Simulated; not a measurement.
# O3PbTi, LDA +U with spin-orbit coupling: a self-consistent calculation at fixed positions

Program: an electronic-structure code (development build), plane waves with its own PAW datasets. The cell is strained, with displaced atoms. It was generated, and needn't be a real material.

## Input

Lengths are in Å, energies in eV and positions fractional. Keys for the starting density, mixing and convergence are left out.

```yaml
crystal:
  lattice:
    - [3.87984593, 0.01727665, -0.03458034]
    - [0.01727665, 3.91729109, 0.01925167]
    - [-0.03662563, 0.02039033, 4.12809297]
  atoms:
    - { symbol: O, position: [0.50510763, 0.98686538, 0.60960808] }
    - { symbol: O, position: [0.989593, 0.50762616, 0.60194689] }
    - { symbol: O, position: [0.49286095, 0.50264048, 0.13535692] }
    - { symbol: Pb, position: [0.99850527, 0.01026099, 0.9882015] }
    - { symbol: Ti, position: [0.49590016, 0.50080926, 0.52805602], spin: 1, spin_axis: [-0.00887, 0.00494, 0.99995] }
kpoints:
  mp_grid: { grid: [5, 5, 4], shift: [0.5, 0.5, 0.0] }
magnetization:
  noncollinear: true
  spin_orbit: true
scf:
  occupations: { method: gaussian, width: 0.0475 }
hamiltonian:
  pseudopotentials: { kind: paw_fr }
  xc: lda
  hubbard:
    projectors: all-electron-ortho-atomic
    sites: [{ species: Ti, l: d, u_eff: 5.86 }]
basis:
  ecutwfc: 420
```

## Result

- Free energy: -15753.9661 eV per cell, -3150.7932 eV per atom (its zero depends on the PAW datasets)
- Energy extrapolated to zero smearing: -15753.9661 eV per cell
- Valence electrons: 44
- k-points at the start of the run: 100
- Spin: spinor wavefunctions, with every site's spin moment under 0.01 μB

Electrons near each atom are the smooth valence density's integral over a sphere (radii in Å: O 0.95, Pb 1.40, Ti 1.40). The spheres may overlap, only waves up to 11 Å⁻¹ are summed, and the values aren't ionic charges.

| Atom | Electrons |
|---|---|
| O 1 | 5.70 |
| O 2 | 5.71 |
| O 3 | 5.81 |
| Pb 4 | 11.88 |
| Ti 5 | 12.54 |

Eigenvalues of the Hubbard occupation matrices (spin and orbital together):

- Ti 5 3d: 0.12 0.12 0.20 0.20 0.20 0.20 0.27 0.27 0.32 0.32

Long-wave Fourier components of the smooth valence density, as the integral over the cell of the density times exp(-iG·r), in electrons:

| h k l | d, Å | Re | Im |
|---|---|---|---|
| 0 0 1 | 4.127 | -3.76 | 4.70 |
| 0 1 0 | 3.917 | -4.28 | 0.21 |
| 1 0 0 | 3.879 | -4.24 | 0.14 |
| 0 1 1 | 2.856 | 10.8 | 1.86 |
| 1 0 -1 | 2.852 | 11.2 | -2.65 |
| 0 1 -1 | 2.827 | 11.2 | -3.60 |
| 1 0 1 | 2.802 | 10.2 | 2.15 |
| 1 1 0 | 2.769 | 9.22 | -0.42 |
| 1 -1 0 | 2.744 | 9.17 | 0.97 |
| 1 -1 -1 | 2.306 | 7.76 | 6.20 |
| 1 1 -1 | 2.305 | 7.64 | 5.70 |
| 1 1 1 | 2.293 | 8.07 | -5.96 |
| 1 -1 1 | 2.265 | 7.72 | -5.34 |
| 0 0 2 | 2.064 | 10.1 | -10.4 |

This state isn't known to be the ground state.
